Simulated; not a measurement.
# Gd2Zn6Bi3, BLYP: a self-consistent calculation at fixed positions

Program: an electronic-structure code (development build), plane waves with its own PAW datasets. The cell is a known structure type with other elements put in, at an estimated volume. It was generated, and needn't be a real material.

## Input

Lengths are in Å, energies in eV and positions fractional. Keys for the starting density, mixing and convergence are left out.

```yaml
crystal:
  lattice:
    - [4.047019, 7.009643, 0.0]
    - [-4.047019, 7.009643, 0.0]
    - [0.0, 0.0, 4.294885]
  atoms:
    - { symbol: Gd, position: [0.3333, 0.3334, 0.0] }
    - { symbol: Gd, position: [0.6667, 0.6666, 0.0] }
    - { symbol: Zn, position: [0.7128, 0.2872, 0.5] }
    - { symbol: Zn, position: [0.2872, 0.0, 0.5] }
    - { symbol: Zn, position: [0.0, 0.7128, 0.5] }
    - { symbol: Bi, position: [0.3871, 0.6129, 0.5] }
    - { symbol: Bi, position: [0.6129, 0.0, 0.5] }
    - { symbol: Bi, position: [0.0, 0.3871, 0.5] }
    - { symbol: Zn, position: [0.1916, 0.8084, 0.0] }
    - { symbol: Zn, position: [0.8084, 0.0, 0.0] }
    - { symbol: Zn, position: [0.0, 0.1916, 0.0] }
kpoints:
  mp_grid: { grid: [3, 3, 4], shift: [0.0, 0.0, 0.0] }
magnetization:
  spin_polarized: false
scf:
  occupations: { method: gaussian, width: 0.0364 }
  lower_state_search: "off"
hamiltonian:
  pseudopotentials: { kind: paw }
  xc: blyp
basis:
  ecutwfc: 420
```

## Result

- Free energy: -75940.0836 eV per cell, -6903.6440 eV per atom (its zero depends on the PAW datasets)
- Energy extrapolated to zero smearing: -75940.0768 eV per cell
- Valence electrons: 153
- k-points at the start of the run: 12
- Spin: not polarised

Electrons near each atom are the smooth valence density's integral over a sphere (radii in Å: Gd 1.40, Zn 1.40, Bi 1.40). The spheres may overlap, only waves up to 11 Å⁻¹ are summed, and the values aren't ionic charges.

| Atom | Electrons |
|---|---|
| Gd 1 | 15.88 |
| Gd 2 | 15.88 |
| Zn 3 | 11.25 |
| Zn 4 | 11.25 |
| Zn 5 | 11.25 |
| Bi 6 | 13.16 |
| Bi 7 | 13.15 |
| Bi 8 | 13.16 |
| Zn 9 | 11.31 |
| Zn 10 | 11.32 |
| Zn 11 | 11.31 |

Long-wave Fourier components of the smooth valence density, as its integral over the cell times exp(-iG·r), in electrons:

| h k l | d, Å | Re | Im |
|---|---|---|---|
| 1 0 0 | 7.010 | 2.32 | 0.00 |
| 1 1 0 | 7.010 | 2.32 | 0.00 |
| 0 1 0 | 7.010 | 2.31 | 0.00 |
| 0 0 1 | 4.295 | -5.33 | 0.00 |
| 2 1 0 | 4.047 | -1.48 | -11.9 |
| 1 2 0 | 4.047 | -1.48 | 11.9 |
| 1 -1 0 | 4.047 | -1.48 | 11.9 |
| 1 0 1 | 3.662 | 3.84 | 0.00 |
| 1 0 -1 | 3.662 | 3.84 | 0.00 |
| 1 1 1 | 3.662 | 3.84 | 0.00 |
| 1 1 -1 | 3.662 | 3.84 | 0.00 |
| 0 1 1 | 3.662 | 3.83 | 0.00 |
| 0 1 -1 | 3.662 | 3.83 | 0.00 |
| 2 0 0 | 3.505 | -11.4 | 0.00 |

A later search on this cell and these settings reached a state 40 meV per atom lower, so the state above isn't the ground state.
